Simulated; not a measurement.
# TmPb3, r2SCAN: a self-consistent calculation at fixed positions

Program: an electronic-structure code (development build), plane waves with its own PAW datasets. The cell is strained, with displaced atoms. It was generated, and needn't be a real material.

## Input

Lengths are in Å, energies in eV and positions fractional. Keys for the starting density, mixing and convergence are left out.

```yaml
crystal:
  lattice:
    - [4.613988, 0.090108, 0.056308]
    - [0.090108, 4.653558, 0.113858]
    - [0.056308, 0.113858, 4.625455]
  atoms:
    - { symbol: Tm, position: [0.999217, 0.997649, 0.002311] }
    - { symbol: Pb, position: [0.950518, 0.532985, 0.431112] }
    - { symbol: Pb, position: [0.494215, 0.990998, 0.510672] }
    - { symbol: Pb, position: [0.448265, 0.513361, 0.050264] }
kpoints:
  mp_grid: { grid: [4, 4, 4], shift: [0.0, 0.0, 0.0] }
magnetization:
  spin_polarized: false
scf:
  occupations: { method: methfessel_paxton, width: 0.0369 }
  lower_state_search: standard
hamiltonian:
  pseudopotentials: { kind: paw }
  xc: r2scan
basis:
  ecutwfc: 500
```

## Result

- Free energy: -48684.7474 eV per cell, -12171.1868 eV per atom (its zero depends on the PAW datasets)
- Energy extrapolated to zero smearing: -48684.7477 eV per cell
- Valence electrons: 65
- k-points at the start of the run: 36
- Spin: not polarised

Electrons near each atom are the smooth valence density's integral over a sphere (radii in Å: Tm 1.40, Pb 1.40). The spheres may overlap, only waves up to 11 Å⁻¹ are summed, and the values aren't ionic charges.

| Atom | Electrons |
|---|---|
| Tm 1 | 20.98 |
| Pb 2 | 12.25 |
| Pb 3 | 12.19 |
| Pb 4 | 12.23 |

Long-wave Fourier components of the smooth valence density, as its integral over the cell times exp(-iG·r), in electrons:

| h k l | d, Å | Re | Im |
|---|---|---|---|
| 0 1 0 | 4.647 | 8.89 | 3.92 |
| 0 0 1 | 4.620 | 9.11 | -7.21 |
| 1 0 0 | 4.611 | 8.70 | -0.44 |
| 0 1 1 | 3.359 | 8.85 | 5.22 |
| 1 1 0 | 3.337 | 8.21 | 0.68 |
| 1 0 1 | 3.302 | 10.5 | -6.13 |
| 1 0 -1 | 3.227 | 9.89 | -2.68 |
| 1 -1 0 | 3.212 | 8.68 | -0.84 |
| 0 1 -1 | 3.200 | 6.98 | -7.04 |
| 1 1 1 | 2.774 | 34.8 | 3.26 |
| 1 -1 -1 | 2.659 | 32.6 | 5.25 |
| 1 1 -1 | 2.642 | 32.6 | 2.89 |
| 1 -1 1 | 2.616 | 30.9 | 4.84 |
| 0 2 0 | 2.323 | 29.0 | -2.05 |

This state isn't known to be the ground state.
